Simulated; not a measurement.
# B2O6Li2Cd2, r2SCAN: a self-consistent calculation at fixed positions

Program: an electronic-structure code (development build), plane waves with its own PAW datasets. The cell is a known structure type with other elements put in, at an estimated volume, with no exact symmetry. It was generated, and needn't be a real material.

## Input

Lengths are in Å, energies in eV and positions fractional. Keys for the starting density, mixing and convergence are left out.

```yaml
crystal:
  lattice:
    - [2.01943093, 4.1597723, 2.7015806]
    - [6.28695526, -0.04781974, 0.01862104]
    - [-0.05095221, 0.12919432, -5.38295472]
  atoms:
    - { symbol: B, position: [0.190543, 0.739672, 0.931269] }
    - { symbol: B, position: [0.807251, 0.263643, 0.073871] }
    - { symbol: O, position: [0.367172, 0.817645, 0.849949] }
    - { symbol: O, position: [0.626238, 0.181894, 0.135088] }
    - { symbol: O, position: [0.269482, 0.701968, 0.22813] }
    - { symbol: O, position: [0.73073, 0.301642, 0.782563] }
    - { symbol: Li, position: [0.427168, 0.333964, 0.365652] }
    - { symbol: Li, position: [0.57284, 0.664493, 0.63991] }
    - { symbol: Cd, position: [0.16071, 0.231865, 0.738116] }
    - { symbol: Cd, position: [0.848552, 0.765098, 0.260352] }
    - { symbol: O, position: [0.050298, 0.3199, 0.289887] }
    - { symbol: O, position: [0.958588, 0.683398, 0.714635] }
kpoints:
  mp_grid: { grid: [4, 3, 4], shift: [0.5, 0.5, 0.5] }
magnetization:
  spin_polarized: false
scf:
  occupations: { method: fermi_dirac, width: 0.0102 }
  lower_state_search: "off"
hamiltonian:
  pseudopotentials: { kind: paw }
  xc: r2scan
basis:
  ecutwfc: 500
```

## Result

- Free energy: -20680.8960 eV per cell, -1723.4080 eV per atom (its zero depends on the PAW datasets)
- Energy extrapolated to zero smearing: -20680.8960 eV per cell
- Valence electrons: 88
- k-points at the start of the run: 24
- Spin: not polarised

Electrons near each atom are the smooth valence density's integral over a sphere (radii in Å: B 1.15, O 0.95, Li 1.40, Cd 1.40). The spheres may overlap, only waves up to 11 Å⁻¹ are summed, and the values aren't ionic charges.

| Atom | Electrons |
|---|---|
| B 1 | 4.76 |
| B 2 | 4.83 |
| O 3 | 5.81 |
| O 4 | 5.84 |
| O 5 | 5.83 |
| O 6 | 5.84 |
| Li 7 | 3.47 |
| Li 8 | 3.51 |
| Cd 9 | 18.60 |
| Cd 10 | 18.59 |
| O 11 | 5.84 |
| O 12 | 5.86 |

Long-wave Fourier components of the smooth valence density, as its integral over the cell times exp(-iG·r), in electrons:

| h k l | d, Å | Re | Im |
|---|---|---|---|
| 0 1 0 | 5.705 | -2.72 | 0.13 |
| 0 0 1 | 4.592 | 4.17 | 0.30 |
| 1 0 -1 | 4.498 | -24.3 | 1.65 |
| 1 1 0 | 4.401 | -13.7 | 0.71 |
| 1 0 0 | 4.238 | 16.7 | -0.94 |
| 1 1 -1 | 4.035 | -14.6 | 0.30 |
| 0 1 1 | 4.011 | 24.1 | 0.05 |
| 0 1 -1 | 3.259 | -14.4 | -0.63 |
| 1 -1 -1 | 3.180 | -9.08 | -0.69 |
| 1 2 0 | 3.028 | -16.4 | 0.73 |
| 1 -1 0 | 2.873 | 6.45 | -1.17 |
| 0 2 0 | 2.852 | -48.0 | -0.20 |
| 1 2 -1 | 2.723 | 8.60 | -0.26 |
| 1 1 1 | 2.705 | 27.1 | 0.38 |

This state isn't known to be the ground state.
